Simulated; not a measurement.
# CoC3O2H3, r2SCAN: a self-consistent calculation at fixed positions

Program: an electronic-structure code (development build), plane waves with its own PAW datasets. The system is an isolated atom, molecule or cluster in a periodic box.

## Input

Lengths are in Å, energies in eV and positions fractional. Keys for the starting density, mixing and convergence are left out.

```yaml
crystal:
  lattice:
    - [16.020189, 0.0, 0.0]
    - [0.0, 15.136011, 0.0]
    - [0.0, 0.0, 14.416922]
  atoms:
    - { symbol: Co, position: [0.517666048, 0.497870615, 0.505624387], spin: 3 }
    - { symbol: C, position: [0.551855332, 0.412115089, 0.424934271] }
    - { symbol: O, position: [0.571612997, 0.355929089, 0.373682168] }
    - { symbol: C, position: [0.406044595, 0.506206712, 0.543048411] }
    - { symbol: O, position: [0.336284845, 0.509267105, 0.56356915] }
    - { symbol: C, position: [0.602645474, 0.587821445, 0.557428995] }
    - { symbol: H, position: [0.607758289, 0.644070911, 0.513521234] }
    - { symbol: H, position: [0.584419721, 0.609773276, 0.626317832] }
    - { symbol: H, position: [0.663715155, 0.555863442, 0.561750161] }
kpoints:
  mp_grid: { grid: [1, 1, 1], shift: [0.0, 0.0, 0.0] }
magnetization:
  spin_polarized: true
scf:
  occupations: { method: fermi_dirac }
hamiltonian:
  pseudopotentials: { kind: paw }
  xc: r2scan
basis:
  ecutwfc: 500
```

## Result

- Free energy: -7067.1458 eV per cell, -785.2384 eV per atom (its zero depends on the PAW datasets)
- Energy extrapolated to zero smearing: -7067.1439 eV per cell
- Valence electrons: 44
- k-points at the start of the run: 1
- Spin: collinear
- Total spin moment of the cell: about 2.0 μB

Electrons near each atom are the smooth valence density's integral over a sphere (radii in Å: Co 1.39, C 1.06, O 0.95, H 0.66). The spheres may overlap, only waves up to 11 Å⁻¹ are summed, and the values aren't ionic charges. The spin moments are the program's own, from other spheres that don't overlap.

| Atom | Electrons | Spin moment, μB |
|---|---|---|
| Co 1 | 16.94 | 1.69 |
| C 2 | 4.77 | -0.01 |
| O 3 | 5.95 | -0.01 |
| C 4 | 4.80 | 0.00 |
| O 5 | 5.97 | -0.01 |
| C 6 | 4.43 | 0.00 |
| H 7 | 0.90 | 0.00 |
| H 8 | 0.87 | 0.01 |
| H 9 | 0.87 | 0.01 |

Long-wave Fourier components of the smooth valence density, as its integral over the cell times exp(-iG·r), in electrons:

| h k l | d, Å | Re | Im |
|---|---|---|---|
| 1 0 0 | 16.020 | -37.2 | 2.81 |
| 0 1 0 | 15.136 | -39.1 | -2.61 |
| 0 0 1 | 14.417 | -39.7 | 0.49 |
| 1 1 0 | 11.002 | 33.8 | 2.19 |
| 1 -1 0 | 11.002 | 32.3 | -3.88 |
| 1 0 1 | 10.716 | 37.0 | -1.08 |
| 1 0 -1 | 10.716 | 30.4 | -2.83 |
| 0 1 1 | 10.439 | 30.1 | -0.60 |
| 0 1 -1 | 10.439 | 41.6 | 3.26 |
| 1 1 1 | 8.746 | -28.4 | -3.32 |
| 1 1 -1 | 8.746 | -32.9 | 0.47 |
| 1 -1 1 | 8.746 | -37.9 | 5.11 |
| 1 -1 -1 | 8.746 | -22.6 | -0.60 |
| 2 0 0 | 8.010 | 22.0 | -8.09 |

This state isn't known to be the ground state.
